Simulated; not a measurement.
# RePdO6Sr2, PBEsol +U: a self-consistent calculation at fixed positions

Program: an electronic-structure code (development build), plane waves with its own PAW datasets. The cell is a known structure type with other elements put in, at an estimated volume. It was generated, and needn't be a real material.

## Input

Lengths are in Å, energies in eV and positions fractional. Keys for the starting density, mixing and convergence are left out.

```yaml
crystal:
  lattice:
    - [0.0, 5.600371, 0.0]
    - [5.600371, 0.0, 0.0]
    - [2.800186, 2.800186, -3.998339]
  atoms:
    - { symbol: Re, position: [0.5, 0.5, 0.0], spin: 2.0 }
    - { symbol: Pd, position: [0.0, 0.0, 0.0], spin: 1.0 }
    - { symbol: O, position: [0.2277, 0.2861, 0.0] }
    - { symbol: O, position: [0.2861, 0.7723, 0.0] }
    - { symbol: O, position: [0.7723, 0.7139, 0.0] }
    - { symbol: O, position: [0.7139, 0.2277, 0.0] }
    - { symbol: O, position: [0.2571, 0.2571, 0.4858] }
    - { symbol: O, position: [0.7429, 0.7429, 0.5142] }
    - { symbol: Sr, position: [0.75, 0.25, 0.5] }
    - { symbol: Sr, position: [0.25, 0.75, 0.5] }
kpoints:
  mp_grid: { grid: [4, 4, 5], shift: [0.5, 0.5, 0.5] }
magnetization:
  spin_polarized: true
scf:
  occupations: { method: fermi_dirac }
hamiltonian:
  pseudopotentials: { kind: paw }
  xc: pbesol
  hubbard:
    projectors: all-electron-ortho-atomic
    sites:
      - { species: Pd, l: d, u_eff: 0.97 }
      - { species: Re, l: d, u_eff: 2.03 }
    double_counting: amf
basis:
  ecutwfc: 420
```

## Result

- Free energy: -27997.0921 eV per cell, -2799.7092 eV per atom (its zero depends on the PAW datasets)
- Energy extrapolated to zero smearing: -27996.9997 eV per cell
- Valence electrons: 89
- k-points at the start of the run: 40
- Spin: collinear
- Total spin moment of the cell: about 1.1 μB

Electrons near each atom are the smooth valence density's integral over a sphere (radii in Å: Re 1.40, Pd 1.40, O 0.95, Sr 1.40). The spheres may overlap, only waves up to 11 Å⁻¹ are summed, and the values aren't ionic charges. The spin moments are the program's own, from other spheres that don't overlap.

| Atom | Electrons | Spin moment, μB |
|---|---|---|
| Re 1 | 14.59 | 0.46 |
| Pd 2 | 17.74 | 0.03 |
| O 3 | 5.71 | 0.04 |
| O 4 | 5.71 | 0.03 |
| O 5 | 5.71 | 0.04 |
| O 6 | 5.71 | 0.03 |
| O 7 | 5.71 | 0.04 |
| O 8 | 5.71 | 0.04 |
| Sr 9 | 8.04 | 0.01 |
| Sr 10 | 8.04 | 0.01 |

Long-wave Fourier components of the smooth valence density, as its integral over the cell times exp(-iG·r), in electrons:

| h k l | d, Å | Re | Im |
|---|---|---|---|
| 1 0 0 | 4.587 | 2.11 | 0.00 |
| 0 1 0 | 4.587 | 2.10 | 0.00 |
| 0 1 1 | 4.587 | 2.10 | 0.00 |
| 1 0 1 | 4.587 | 2.11 | 0.00 |
| 0 0 1 | 3.998 | 22.0 | 0.00 |
| 1 1 1 | 3.960 | 21.2 | 0.00 |
| 1 -1 0 | 3.960 | 21.2 | 0.00 |
| 1 1 0 | 2.814 | 17.8 | 0.00 |
| 1 1 2 | 2.814 | 17.9 | 0.00 |
| 1 -1 1 | 2.814 | 17.8 | 0.00 |
| 1 -1 -1 | 2.814 | 17.8 | 0.00 |
| 0 2 1 | 2.800 | 19.6 | 0.00 |
| 2 0 1 | 2.800 | 19.5 | 0.00 |
| 0 1 2 | 2.407 | 3.62 | 0.00 |

This state isn't known to be the ground state.
